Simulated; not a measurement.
# Pt4Si4Gd2, r2SCAN +U: a self-consistent calculation at fixed positions

Program: an electronic-structure code (development build), plane waves with its own PAW datasets. The cell matches entry 1527414 of the Crystallography Open Database, at 1.027 times its volume per atom.

## Input

Lengths are in Å, energies in eV and positions fractional. Keys for the starting density, mixing and convergence are left out.

```yaml
crystal:
  lattice:
    - [4.21972815, 0.0, 0.0]
    - [0.0, 4.21972815, 0.0]
    - [0.0, 0.0, 9.89916146]
  atoms:
    - { symbol: Pt, position: [0.0, 0.0, 0.0] }
    - { symbol: Pt, position: [0.5, 0.5, 0.0] }
    - { symbol: Si, position: [0.0, 0.0, 0.5] }
    - { symbol: Si, position: [0.5, 0.5, 0.5] }
    - { symbol: Pt, position: [0.0, 0.5, 0.376] }
    - { symbol: Pt, position: [0.5, 0.0, 0.624] }
    - { symbol: Si, position: [0.0, 0.5, 0.131] }
    - { symbol: Si, position: [0.5, 0.0, 0.869] }
    - { symbol: Gd, position: [0.0, 0.5, 0.744] }
    - { symbol: Gd, position: [0.5, 0.0, 0.256] }
kpoints:
  mp_grid: { grid: [4, 4, 2], shift: [0.5, 0.5, 0.0] }
magnetization:
  spin_polarized: true
scf:
  occupations: { method: fermi_dirac }
hamiltonian:
  pseudopotentials: { kind: paw }
  xc: r2scan
  hubbard:
    projectors: all-electron-ortho-atomic
    sites: [{ species: Gd, l: f, u: 5.89, j: 0.78 }]
basis:
  ecutwfc: 500
```

## Result

- Free energy: -71407.2228 eV per cell, -7140.7223 eV per atom (its zero depends on the PAW datasets)
- Energy extrapolated to zero smearing: -71407.1573 eV per cell
- Valence electrons: 124
- k-points at the start of the run: 6
- Spin: collinear
- Total spin moment of the cell: about 14.6 μB

Electrons near each atom are the smooth valence density's integral over a sphere (radii in Å: Pt 1.40, Si 1.40, Gd 1.40). The spheres may overlap, only waves up to 11 Å⁻¹ are summed, and the values aren't ionic charges. The spin moments are the program's own, from other spheres that don't overlap.

| Atom | Electrons | Spin moment, μB |
|---|---|---|
| Pt 1 | 17.21 | 0.01 |
| Pt 2 | 17.21 | 0.01 |
| Si 3 | 3.73 | -0.01 |
| Si 4 | 3.73 | -0.01 |
| Pt 5 | 17.41 | -0.01 |
| Pt 6 | 17.41 | -0.01 |
| Si 7 | 3.76 | 0.00 |
| Si 8 | 3.76 | 0.00 |
| Gd 9 | 15.63 | 7.15 |
| Gd 10 | 15.63 | 7.15 |

Long-wave Fourier components of the smooth valence density, as its integral over the cell times exp(-iG·r), in electrons:

| h k l | d, Å | Re | Im |
|---|---|---|---|
| 0 0 1 | 9.899 | 6.34 | 0.00 |
| 0 0 2 | 4.950 | 6.25 | 0.00 |
| 0 1 1 | 3.882 | 0.00 | -3.66 |
| 0 1 -1 | 3.882 | 0.00 | 3.66 |
| 1 0 1 | 3.882 | 0.00 | 3.66 |
| 1 0 -1 | 3.882 | 0.00 | -3.66 |
| 0 0 3 | 3.300 | 37.7 | 0.00 |
| 0 1 2 | 3.211 | 0.00 | -18.9 |
| 0 1 -2 | 3.211 | 0.00 | 18.9 |
| 1 0 2 | 3.211 | 0.00 | 18.9 |
| 1 0 -2 | 3.211 | 0.00 | -18.9 |
| 1 1 0 | 2.984 | -20.4 | 0.00 |
| 1 -1 0 | 2.984 | -20.4 | 0.00 |
| 1 1 1 | 2.857 | 33.2 | 0.00 |

This state isn't known to be the ground state.
